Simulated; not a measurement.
# HgPb5Sr4, a composed functional: a self-consistent calculation at fixed positions

Program: an electronic-structure code (development build), plane waves with its own PAW datasets. The cell is a crystal's, with a point defect. It was generated, and needn't be a real material.

## Input

Lengths are in Å, energies in eV and positions fractional. Keys for the starting density, mixing and convergence are left out.

```yaml
crystal:
  lattice:
    - [8.070483, 0.079343, 0.077875]
    - [0.079343, 8.16935, 0.145236]
    - [0.045448, 0.08476, 4.856718]
  atoms:
    - { symbol: Hg, position: [0.368477, 0.862513, 0.501722] }
    - { symbol: Pb, position: [0.126998, 0.388058, 0.474528] }
    - { symbol: Pb, position: [0.617463, 0.141733, 0.483834] }
    - { symbol: Pb, position: [0.869539, 0.625493, 0.519529] }
    - { symbol: Pb, position: [0.006518, 0.998269, 0.528688] }
    - { symbol: Pb, position: [0.506841, 0.514394, 0.510512] }
    - { symbol: Sr, position: [0.176475, 0.687645, 0.990491] }
    - { symbol: Sr, position: [0.325799, 0.165447, 0.006425] }
    - { symbol: Sr, position: [0.829658, 0.320016, 0.003913] }
    - { symbol: Sr, position: [0.669925, 0.817247, 0.98403] }
kpoints:
  mp_grid: { grid: [3, 3, 4], shift: [0.5, 0.5, 0.5] }
magnetization:
  spin_polarized: false
scf:
  occupations: { method: fermi_dirac }
  lower_state_search: "off"
hamiltonian:
  pseudopotentials: { kind: paw }
  xc: { exchange: { b88: 0.18, rpw86: 0.82 }, correlation: pbesol }
basis:
  ecutwfc: 420
```

## Result

- Free energy: -88243.7090 eV per cell, -8824.3709 eV per atom (its zero depends on the PAW datasets)
- Energy extrapolated to zero smearing: -88243.5880 eV per cell
- Valence electrons: 130
- k-points at the start of the run: 18
- Spin: not polarised

Electrons near each atom are the smooth valence density's integral over a sphere (radii in Å: Hg 1.40, Pb 1.40, Sr 1.40). The spheres may overlap, only waves up to 11 Å⁻¹ are summed, and the values aren't ionic charges.

| Atom | Electrons |
|---|---|
| Hg 1 | 18.68 |
| Pb 2 | 12.20 |
| Pb 3 | 12.17 |
| Pb 4 | 12.24 |
| Pb 5 | 12.05 |
| Pb 6 | 12.07 |
| Sr 7 | 8.06 |
| Sr 8 | 8.04 |
| Sr 9 | 8.06 |
| Sr 10 | 8.05 |

Long-wave Fourier components of the smooth valence density, as its integral over the cell times exp(-iG·r), in electrons:

| h k l | d, Å | Re | Im |
|---|---|---|---|
| 0 1 0 | 8.165 | 2.44 | 6.96 |
| 1 0 0 | 8.068 | -4.59 | -5.19 |
| 1 1 0 | 5.794 | -3.11 | -8.31 |
| 1 -1 0 | 5.685 | -12.7 | -1.60 |
| 0 0 1 | 4.854 | -41.8 | 1.99 |
| 0 1 1 | 4.238 | -5.33 | -4.39 |
| 1 0 1 | 4.194 | 2.83 | 5.75 |
| 1 0 -1 | 4.126 | 5.78 | 3.00 |
| 0 1 -1 | 4.110 | 2.96 | -6.34 |
| 0 2 0 | 4.082 | 0.96 | 3.47 |
| 2 0 0 | 4.034 | 4.20 | 3.95 |
| 1 1 1 | 3.793 | -5.55 | 7.60 |
| 1 -1 -1 | 3.712 | -1.03 | -2.55 |
| 1 -1 1 | 3.671 | 2.72 | 3.68 |

This state isn't known to be the ground state.
